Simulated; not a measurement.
# NH2, PBE: a self-consistent calculation at fixed positions

Program: an electronic-structure code (development build), plane waves with its own PAW datasets. The system is an isolated atom, molecule or cluster in a periodic box.

## Input

Lengths are in Å, energies in eV and positions fractional. Keys for the starting density, mixing and convergence are left out.

```yaml
crystal:
  lattice:
    - [9.946765, 0.0, 0.0]
    - [0.0, 10.538828, 0.0]
    - [0.0, 0.0, 9.90989]
  atoms:
    - { symbol: "N", position: [0.526548999, 0.488140325, 0.470514736], spin: 1.0 }
    - { symbol: H, position: [0.538208515, 0.566314329, 0.529485264], spin: 0.0 }
    - { symbol: H, position: [0.461791485, 0.433685671, 0.523568956], spin: 0.0 }
kpoints:
  mp_grid: { grid: [1, 1, 1], shift: [0.0, 0.0, 0.0] }
magnetization:
  spin_polarized: true
scf:
  occupations: { method: fermi_dirac, width: 0.0103 }
hamiltonian:
  pseudopotentials: { kind: paw }
  xc: pbe
basis:
  ecutwfc: 420
```

## Result

- Free energy: -414.1022 eV per cell, -138.0341 eV per atom (its zero depends on the PAW datasets)
- Energy extrapolated to zero smearing: -414.1022 eV per cell
- Valence electrons: 7
- k-points at the start of the run: 1
- Spin: collinear
- Total spin moment of the cell: about 1.0 μB

Electrons near each atom are the smooth valence density's integral over a sphere (radii in Å: N 1.02, H 0.66). The spheres may overlap, only waves up to 11 Å⁻¹ are summed, and the values aren't ionic charges. The spin moments are the program's own, from other spheres that don't overlap.

| Atom | Electrons | Spin moment, μB |
|---|---|---|
| N 1 | 4.97 | 0.23 |
| H 2 | 0.97 | 0.00 |
| H 3 | 0.98 | 0.00 |

Long-wave Fourier components of the smooth valence density, as its integral over the cell times exp(-iG·r), in electrons:

| h k l | d, Å | Re | Im |
|---|---|---|---|
| 0 1 0 | 10.539 | -6.60 | -0.40 |
| 1 0 0 | 9.947 | -6.59 | 0.88 |
| 0 0 1 | 9.910 | -6.56 | -0.75 |
| 1 1 0 | 7.234 | 6.15 | -0.47 |
| 1 -1 0 | 7.234 | 6.28 | -1.22 |
| 0 1 1 | 7.220 | 6.10 | 1.10 |
| 0 1 -1 | 7.220 | 6.28 | -0.36 |
| 1 0 1 | 7.020 | 6.36 | -0.12 |
| 1 0 -1 | 7.020 | 6.00 | -1.52 |
| 1 1 1 | 5.843 | -5.86 | -0.28 |
| 1 1 -1 | 5.843 | -5.69 | 1.15 |
| 1 -1 1 | 5.843 | -6.16 | 0.49 |
| 1 -1 -1 | 5.843 | -5.64 | 1.79 |
| 0 2 0 | 5.269 | 5.55 | 0.70 |

This state isn't known to be the ground state.
